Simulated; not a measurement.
# GaCo2Ti, PBE +U: a self-consistent calculation at fixed positions

Program: an electronic-structure code (development build), plane waves with its own PAW datasets. The cell is a crystal's, with a point defect. It was generated, and needn't be a real material.

## Input

Lengths are in Å, energies in eV and positions fractional. Keys for the starting density, mixing and convergence are left out.

```yaml
crystal:
  lattice:
    - [-0.081646, 2.944248, 2.95826]
    - [2.793383, 0.015694, 2.86092]
    - [2.830889, 2.884415, -0.021813]
  atoms:
    - { symbol: Ga, position: [0.982654, 0.042466, 0.979529] }
    - { symbol: Co, position: [0.55081, 0.429036, 0.48242] }
    - { symbol: Co, position: [0.237771, 0.254506, 0.237987] }
    - { symbol: Ti, position: [0.751362, 0.736889, 0.729687] }
kpoints:
  mp_grid: { grid: [5, 6, 5], shift: [0.5, 0.5, 0.0] }
magnetization:
  spin_polarized: false
scf:
  occupations: { method: fermi_dirac }
hamiltonian:
  pseudopotentials: { kind: paw }
  xc: pbe
  hubbard:
    projectors: all-electron-ortho-atomic
    sites:
      - { species: Co, l: d, u_eff: 4.0 }
      - { species: Ti, l: d, u_eff: 1.29 }
basis:
  ecutwfc: 420
```

## Result

- Free energy: -16527.4225 eV per cell, -4131.8556 eV per atom (its zero depends on the PAW datasets)
- Energy extrapolated to zero smearing: -16527.3397 eV per cell
- Valence electrons: 59
- k-points at the start of the run: 75
- Spin: not polarised

Electrons near each atom are the smooth valence density's integral over a sphere (radii in Å: Ga 1.40, Co 1.39, Ti 1.40). The spheres may overlap, only waves up to 11 Å⁻¹ are summed, and the values aren't ionic charges.

| Atom | Electrons |
|---|---|
| Ga 1 | 12.71 |
| Co 2 | 17.18 |
| Co 3 | 17.07 |
| Ti 4 | 11.33 |

Eigenvalues of the Hubbard occupation matrices (for one spin):

- Co 2 3d: 0.73 0.77 0.81 0.84 0.85
- Co 3 3d: 0.73 0.77 0.79 0.87 0.88
- Ti 4 3d: 0.26 0.26 0.29 0.32 0.37

Long-wave Fourier components of the smooth valence density, as the integral over the cell of the density times exp(-iG·r), in electrons:

| h k l | d, Å | Re | Im |
|---|---|---|---|
| 1 0 0 | 3.432 | -2.03 | -0.09 |
| 0 0 1 | 3.340 | -3.74 | -5.73 |
| 1 1 1 | 3.305 | -3.43 | 2.10 |
| 0 1 0 | 3.282 | -3.78 | -13.8 |
| 1 1 0 | 2.918 | 1.67 | -0.97 |
| 1 0 1 | 2.905 | 1.52 | -3.24 |
| 0 1 1 | 2.851 | 0.06 | 3.28 |
| 2 1 1 | 2.086 | 31.8 | 2.71 |
| 1 0 -1 | 2.082 | 31.1 | -4.95 |
| 1 -1 0 | 2.050 | 28.2 | -3.61 |
| 0 1 -1 | 2.033 | 30.1 | -0.73 |
| 1 1 2 | 2.020 | 30.1 | 7.47 |
| 1 2 1 | 1.999 | 28.0 | 6.25 |
| 2 1 0 | 1.791 | -3.02 | 5.75 |

This state isn't known to be the ground state. Spin polarisation was switched off, and a magnetic state may lie much lower.
